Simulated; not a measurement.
# Gd3Pd7P3, PBE: a self-consistent calculation at fixed positions

Program: an electronic-structure code (development build), plane waves with its own PAW datasets. The cell is a crystal's, with a point defect. It was generated, and needn't be a real material.

## Input

Lengths are in Å, energies in eV and positions fractional. Keys for the starting density, mixing and convergence are left out.

```yaml
crystal:
  lattice:
    - [-0.000956, 4.130101, 0.000938]
    - [7.933732, -2.066884, -0.002303]
    - [-2.247779, 2.063787, -7.854074]
  atoms:
    - { symbol: Gd, position: [0.714419, 0.694116, 0.335396] }
    - { symbol: Gd, position: [0.321285, 0.310281, 0.69578] }
    - { symbol: Gd, position: [0.036323, 0.99209, 0.970795] }
    - { symbol: Pd, position: [0.478954, 0.306591, 0.292059] }
    - { symbol: Pd, position: [0.470625, 0.719163, 0.728091] }
    - { symbol: Pd, position: [0.323368, 0.976365, 0.349273] }
    - { symbol: Pd, position: [0.661986, 0.013851, 0.650845] }
    - { symbol: Pd, position: [0.155721, 0.450166, 0.086396] }
    - { symbol: Pd, position: [0.838624, 0.58531, 0.917126] }
    - { symbol: Pd, position: [0.016517, 0.504568, 0.4919] }
    - { symbol: P, position: [0.294836, 0.725048, 0.055835] }
    - { symbol: P, position: [0.057417, 0.802301, 0.60267] }
    - { symbol: P, position: [0.875387, 0.223535, 0.432738] }
kpoints:
  mp_grid: { grid: [5, 3, 3], shift: [0.0, 0.0, 0.0] }
magnetization:
  spin_polarized: false
scf:
  occupations: { method: fermi_dirac }
  lower_state_search: "off"
hamiltonian:
  pseudopotentials: { kind: paw }
  xc: pbe
basis:
  ecutwfc: 420
```

## Result

- Free energy: -79061.5551 eV per cell, -6081.6581 eV per atom (its zero depends on the PAW datasets)
- Energy extrapolated to zero smearing: -79060.1871 eV per cell
- Valence electrons: 195
- k-points at the start of the run: 23
- Spin: not polarised

Electrons near each atom are the smooth valence density's integral over a sphere (radii in Å: Gd 1.40, Pd 1.40, P 1.39). The spheres may overlap, only waves up to 11 Å⁻¹ are summed, and the values aren't ionic charges.

| Atom | Electrons |
|---|---|
| Gd 1 | 15.90 |
| Gd 2 | 15.82 |
| Gd 3 | 15.74 |
| Pd 4 | 17.24 |
| Pd 5 | 17.41 |
| Pd 6 | 17.20 |
| Pd 7 | 17.31 |
| Pd 8 | 17.30 |
| Pd 9 | 17.34 |
| Pd 10 | 17.64 |
| P 11 | 4.82 |
| P 12 | 4.85 |
| P 13 | 4.84 |

Long-wave Fourier components of the smooth valence density, as its integral over the cell times exp(-iG·r), in electrons:

| h k l | d, Å | Re | Im |
|---|---|---|---|
| 0 0 1 | 7.855 | -15.2 | 2.89 |
| 0 1 0 | 7.628 | -16.9 | 10.7 |
| 0 1 -1 | 6.426 | 2.16 | -1.03 |
| 0 1 1 | 4.847 | -18.1 | 11.8 |
| 0 1 -2 | 3.963 | 4.55 | 3.22 |
| 1 -1 1 | 3.932 | -8.49 | -0.43 |
| 1 0 0 | 3.932 | -4.16 | -9.69 |
| 0 0 2 | 3.928 | -6.27 | 9.71 |
| 0 2 -1 | 3.875 | 0.33 | -1.25 |
| 0 2 0 | 3.814 | 21.3 | 2.43 |
| 1 -1 0 | 3.800 | 5.73 | -3.59 |
| 1 0 1 | 3.799 | 14.9 | -7.26 |
| 1 0 -1 | 3.288 | 29.4 | -3.07 |
| 1 -1 2 | 3.287 | 27.7 | 9.15 |

This state isn't known to be the ground state.
